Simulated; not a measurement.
# PtF6ZnP, r2SCAN0: a self-consistent calculation at fixed positions

Program: an electronic-structure code (development build), plane waves with its own PAW datasets. The cell is a crystal's, with a point defect. It was generated, and needn't be a real material.

## Input

Lengths are in Å, energies in eV and positions fractional. Keys for the starting density, mixing and convergence are left out.

```yaml
crystal:
  lattice:
    - [2.653572, 4.610436, 0.011936]
    - [-2.673699, 4.622057, 0.008521]
    - [0.009868, -3.066573, 4.912645]
  atoms:
    - { symbol: Pt, position: [0.973469, 0.037177, 0.997603] }
    - { symbol: F, position: [0.193852, 0.653591, 0.728515] }
    - { symbol: F, position: [0.855125, 0.224187, 0.731678] }
    - { symbol: F, position: [0.615811, 0.922136, 0.772966] }
    - { symbol: F, position: [0.771872, 0.388586, 0.252854] }
    - { symbol: F, position: [0.159784, 0.776575, 0.299315] }
    - { symbol: F, position: [0.341419, 0.131436, 0.256901] }
    - { symbol: Zn, position: [0.537374, 0.535888, 0.513519] }
    - { symbol: P, position: [0.280934, 0.283263, 0.927333] }
kpoints:
  mp_grid: { grid: [3, 3, 2], shift: [0, 0, 0] }
magnetization:
  spin_polarized: false
scf:
  occupations: { method: fermi_dirac }
hamiltonian:
  pseudopotentials: { kind: paw }
  xc: r2scan0
basis:
  ecutwfc: 500
```

## Result

The hybrid ran on the mesh above. Its free energy and density were then corrected to a 4×4×4 mesh, by adding the change that an r2SCAN run showed between the two meshes.

- Free energy: -21462.3662 eV per cell, -2384.7074 eV per atom (its zero depends on the PAW datasets)
- Valence electrons: 77
- k-points at the start of the run: 10
- Spin: not polarised

Electrons near each atom are the smooth valence density's integral over a sphere (radii in Å: Pt 1.40, F 0.96, Zn 1.40, P 1.39). The spheres may overlap, only waves up to 11 Å⁻¹ are summed, and the values aren't ionic charges.

| Atom | Electrons |
|---|---|
| Pt 1 | 17.39 |
| F 2 | 6.70 |
| F 3 | 6.83 |
| F 4 | 6.79 |
| F 5 | 6.79 |
| F 6 | 6.73 |
| F 7 | 6.74 |
| Zn 8 | 11.22 |
| P 9 | 3.88 |

Long-wave Fourier components of the smooth valence density, as its integral over the cell times exp(-iG·r), in electrons:

| h k l | d, Å | Re | Im |
|---|---|---|---|
| 0 0 1 | 4.919 | 4.01 | 2.34 |
| 0 1 0 | 4.413 | 6.78 | -4.22 |
| 1 0 0 | 4.401 | 5.85 | 0.52 |
| 1 1 -1 | 4.400 | 6.88 | 3.48 |
| 1 1 0 | 3.921 | 25.1 | -4.36 |
| 0 1 -1 | 3.916 | 25.3 | -9.95 |
| 1 0 -1 | 3.901 | 25.3 | 0.42 |
| 0 1 1 | 2.885 | 15.1 | -4.88 |
| 1 0 1 | 2.884 | 10.1 | 0.88 |
| 1 1 -2 | 2.876 | 14.3 | -0.35 |
| 1 2 -1 | 2.670 | 1.99 | -6.59 |
| 1 -1 0 | 2.664 | 1.49 | 1.69 |
| 2 1 -1 | 2.660 | 7.46 | -4.84 |
| 1 1 1 | 2.492 | -6.69 | 3.12 |

This state isn't known to be the ground state.
